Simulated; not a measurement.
# Cs2Gd2S3, a composed functional: a self-consistent calculation at fixed positions

Program: an electronic-structure code (development build), plane waves with its own PAW datasets. The cell is a crystal's, with a point defect. It was generated, and needn't be a real material.

## Input

Lengths are in Å, energies in eV and positions fractional. Keys for the starting density, mixing and convergence are left out.

```yaml
crystal:
  lattice:
    - [6.121088, 3.498009, 0.019279]
    - [-2.060928, 3.533629, 0.043151]
    - [-2.073877, 1.267377, 8.071213]
  atoms:
    - { symbol: Cs, position: [0.010858, 0.999274, 0.989268] }
    - { symbol: Cs, position: [0.543343, 0.523217, 0.019516] }
    - { symbol: Gd, position: [0.24359, 0.244755, 0.518351] }
    - { symbol: Gd, position: [0.780285, 0.706397, 0.498982] }
    - { symbol: S, position: [0.101213, 0.680613, 0.678024] }
    - { symbol: S, position: [0.619185, 0.19439, 0.691383] }
    - { symbol: S, position: [0.870412, 0.350355, 0.295858] }
kpoints:
  mp_grid: { grid: [3, 5, 3], shift: [0.0, 0.0, 0.0] }
magnetization:
  spin_polarized: false
scf:
  occupations: { method: fermi_dirac, width: 0.0278 }
  lower_state_search: "off"
hamiltonian:
  pseudopotentials: { kind: paw }
  xc: { exchange: { pbe: 0.7, b88: 0.3 }, correlation: pbesol }
basis:
  ecutwfc: 420
```

## Result

- Free energy: -32796.3473 eV per cell, -4685.1925 eV per atom (its zero depends on the PAW datasets)
- Energy extrapolated to zero smearing: -32796.3304 eV per cell
- Valence electrons: 72
- k-points at the start of the run: 23
- Spin: not polarised

Electrons near each atom are the smooth valence density's integral over a sphere (radii in Å: Cs 1.40, Gd 1.40, S 1.32). The spheres may overlap, only waves up to 11 Å⁻¹ are summed, and the values aren't ionic charges.

| Atom | Electrons |
|---|---|
| Cs 1 | 6.71 |
| Cs 2 | 6.72 |
| Gd 3 | 15.87 |
| Gd 4 | 15.94 |
| S 5 | 5.49 |
| S 6 | 5.35 |
| S 7 | 5.40 |

Long-wave Fourier components of the smooth valence density, as its integral over the cell times exp(-iG·r), in electrons:

| h k l | d, Å | Re | Im |
|---|---|---|---|
| 0 0 1 | 8.051 | -23.7 | 6.20 |
| 1 0 0 | 6.981 | 7.94 | 5.59 |
| 1 0 -1 | 5.680 | -9.61 | 2.38 |
| 1 0 1 | 4.945 | 0.36 | -1.46 |
| 0 0 2 | 4.026 | 25.8 | -6.94 |
| 0 1 1 | 3.984 | 2.87 | 4.73 |
| 0 1 0 | 3.944 | -5.65 | -3.07 |
| 1 0 -2 | 3.718 | 5.32 | -4.15 |
| 1 -1 -1 | 3.522 | -14.5 | 6.87 |
| 2 0 0 | 3.491 | -14.4 | -2.34 |
| 1 1 0 | 3.477 | -13.4 | -0.57 |
| 1 1 1 | 3.402 | 20.4 | -1.74 |
| 1 -1 0 | 3.393 | 20.4 | -8.55 |
| 2 0 -1 | 3.379 | 19.7 | -4.03 |

This state isn't known to be the ground state.
